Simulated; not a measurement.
# Ba2MoTeO6, r2SCAN: a self-consistent calculation at fixed positions

Program: an electronic-structure code (development build), plane waves with its own PAW datasets. The cell is a known structure type with other elements put in, at an estimated volume. It was generated, and needn't be a real material.

## Input

Lengths are in Å, energies in eV and positions fractional. Keys for the starting density, mixing and convergence are left out.

```yaml
crystal:
  lattice:
    - [0.0, 4.183564, 4.183564]
    - [4.183564, 0.0, 4.183564]
    - [4.183564, 4.183564, 0.0]
  atoms:
    - { symbol: Ba, position: [0.25, 0.25, 0.25] }
    - { symbol: Ba, position: [0.75, 0.75, 0.75] }
    - { symbol: Mo, position: [0.5, 0.5, 0.5] }
    - { symbol: Te, position: [0.0, 0.0, 0.0] }
    - { symbol: O, position: [0.7568, 0.2432, 0.2432] }
    - { symbol: O, position: [0.2432, 0.7568, 0.2432] }
    - { symbol: O, position: [0.2432, 0.7568, 0.7568] }
    - { symbol: O, position: [0.7568, 0.2432, 0.7568] }
    - { symbol: O, position: [0.2432, 0.2432, 0.7568] }
    - { symbol: O, position: [0.7568, 0.7568, 0.2432] }
kpoints:
  mp_grid: { grid: [4, 4, 4], shift: [0.0, 0.0, 0.0] }
magnetization:
  spin_polarized: false
scf:
  occupations: { method: fermi_dirac }
  lower_state_search: "off"
hamiltonian:
  pseudopotentials: { kind: paw }
  xc: r2scan
basis:
  ecutwfc: 500
```

## Result

- Free energy: -27307.2281 eV per cell, -2730.7228 eV per atom (its zero depends on the PAW datasets)
- Energy extrapolated to zero smearing: -27307.0811 eV per cell
- Valence electrons: 86
- k-points at the start of the run: 8
- Spin: not polarised

Electrons near each atom are the smooth valence density's integral over a sphere (radii in Å: Ba 1.40, Mo 1.40, Te 1.40, O 0.95). The spheres may overlap, only waves up to 11 Å⁻¹ are summed, and the values aren't ionic charges.

| Atom | Electrons |
|---|---|
| Ba 1 | 7.36 |
| Ba 2 | 7.36 |
| Mo 3 | 12.54 |
| Te 4 | 14.64 |
| O 5 | 5.72 |
| O 6 | 5.72 |
| O 7 | 5.72 |
| O 8 | 5.72 |
| O 9 | 5.72 |
| O 10 | 5.72 |

Long-wave Fourier components of the smooth valence density, as its integral over the cell times exp(-iG·r), in electrons:

| h k l | d, Å | Re | Im |
|---|---|---|---|
| 0 0 1 | 4.831 | 3.09 | 0.00 |
| 0 1 0 | 4.831 | 3.09 | 0.00 |
| 1 0 0 | 4.831 | 3.09 | 0.00 |
| 1 1 1 | 4.831 | 3.09 | 0.00 |
| 0 1 1 | 4.184 | 21.0 | 0.00 |
| 1 0 1 | 4.184 | 21.0 | 0.00 |
| 1 1 0 | 4.184 | 21.0 | 0.00 |
| 0 1 -1 | 2.958 | 14.3 | 0.00 |
| 1 0 -1 | 2.958 | 14.3 | 0.00 |
| 1 1 2 | 2.958 | 14.3 | 0.00 |
| 1 2 1 | 2.958 | 14.3 | 0.00 |
| 1 -1 0 | 2.958 | 14.3 | 0.00 |
| 2 1 1 | 2.958 | 14.3 | 0.00 |
| 0 1 2 | 2.523 | 1.29 | 0.00 |

This state isn't known to be the ground state.
